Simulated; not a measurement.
# Ce2H2Ge2Co2, r2SCAN: a self-consistent calculation at fixed positions

Program: an electronic-structure code (development build), plane waves with its own PAW datasets. The cell is a slab in vacuum. It was generated, and needn't be a real material.

## Input

Lengths are in Å, energies in eV and positions fractional. Keys for the starting density, mixing and convergence are left out.

```yaml
crystal:
  lattice:
    - [4.08124, 0.0, 0.0]
    - [0.01391, 4.084387, 0.0]
    - [0.0, 0.0, 23.53603051]
  atoms:
    - { symbol: Ce, position: [0.247594, 0.260113, 0.47499452], spin: 1.0 }
    - { symbol: Ce, position: [0.75947, 0.748589, 0.36114841], spin: -1.0 }
    - { symbol: H, position: [0.247807, 0.745251, 0.41811485] }
    - { symbol: H, position: [0.746945, 0.255299, 0.41880255] }
    - { symbol: Ge, position: [0.249152, 0.249917, 0.63885159] }
    - { symbol: Ge, position: [0.764574, 0.743378, 0.52996403] }
    - { symbol: Co, position: [0.745337, 0.250623, 0.58355557], spin: 3.0 }
    - { symbol: Co, position: [0.250513, 0.750214, 0.58340389], spin: -3.0 }
kpoints:
  mp_grid: { grid: [5, 5, 1], shift: [0.0, 0.0, 0.0] }
magnetization:
  spin_polarized: true
scf:
  occupations: { method: fermi_dirac }
hamiltonian:
  pseudopotentials: { kind: paw }
  xc: r2scan
efield:
  axis: 3
  dipole_correction: true
basis:
  ecutwfc: 500
```

## Result

- Free energy: -32081.1927 eV per cell, -4010.1491 eV per atom (its zero depends on the PAW datasets)
- Energy extrapolated to zero smearing: -32081.0801 eV per cell
- Valence electrons: 88
- k-points at the start of the run: 13
- Spin: collinear
- Total spin moment of the cell: about -0.7 μB

Electrons near each atom are the smooth valence density's integral over a sphere (radii in Å: Ce 1.40, H 0.66, Ge 1.40, Co 1.39). The spheres may overlap, only waves up to 11 Å⁻¹ are summed, and the values aren't ionic charges. The spin moments are the program's own, from other spheres that don't overlap.

| Atom | Electrons | Spin moment, μB |
|---|---|---|
| Ce 1 | 9.31 | 0.87 |
| Ce 2 | 9.23 | -1.15 |
| H 3 | 0.67 | 0.00 |
| H 4 | 0.67 | 0.00 |
| Ge 5 | 12.89 | 0.00 |
| Ge 6 | 13.23 | 0.00 |
| Co 7 | 16.60 | 1.31 |
| Co 8 | 16.60 | -1.30 |

Long-wave Fourier components of the smooth valence density, as its integral over the cell times exp(-iG·r), in electrons:

| h k l | d, Å | Re | Im |
|---|---|---|---|
| 0 0 1 | 23.536 | -72.8 | 18.4 |
| 0 0 2 | 11.768 | 36.6 | -31.1 |
| 0 0 3 | 7.845 | -0.05 | 34.2 |
| 0 0 4 | 5.884 | -20.3 | -27.3 |
| 0 0 5 | 4.707 | 21.7 | 14.2 |
| 0 1 0 | 4.084 | -1.08 | -0.09 |
| 1 0 0 | 4.081 | 1.12 | -0.15 |
| 0 1 1 | 4.024 | 11.3 | -1.43 |
| 0 1 -1 | 4.024 | -9.28 | -1.52 |
| 1 0 1 | 4.021 | 9.27 | -1.71 |
| 1 0 -1 | 4.021 | -11.3 | -1.10 |
| 0 0 6 | 3.923 | -12.5 | -0.82 |
| 0 1 2 | 3.859 | -11.8 | 4.96 |
| 0 1 -2 | 3.859 | 10.1 | 5.05 |

This state isn't known to be the ground state. An open f shell has many self-consistent states, and a run often ends in a higher one.
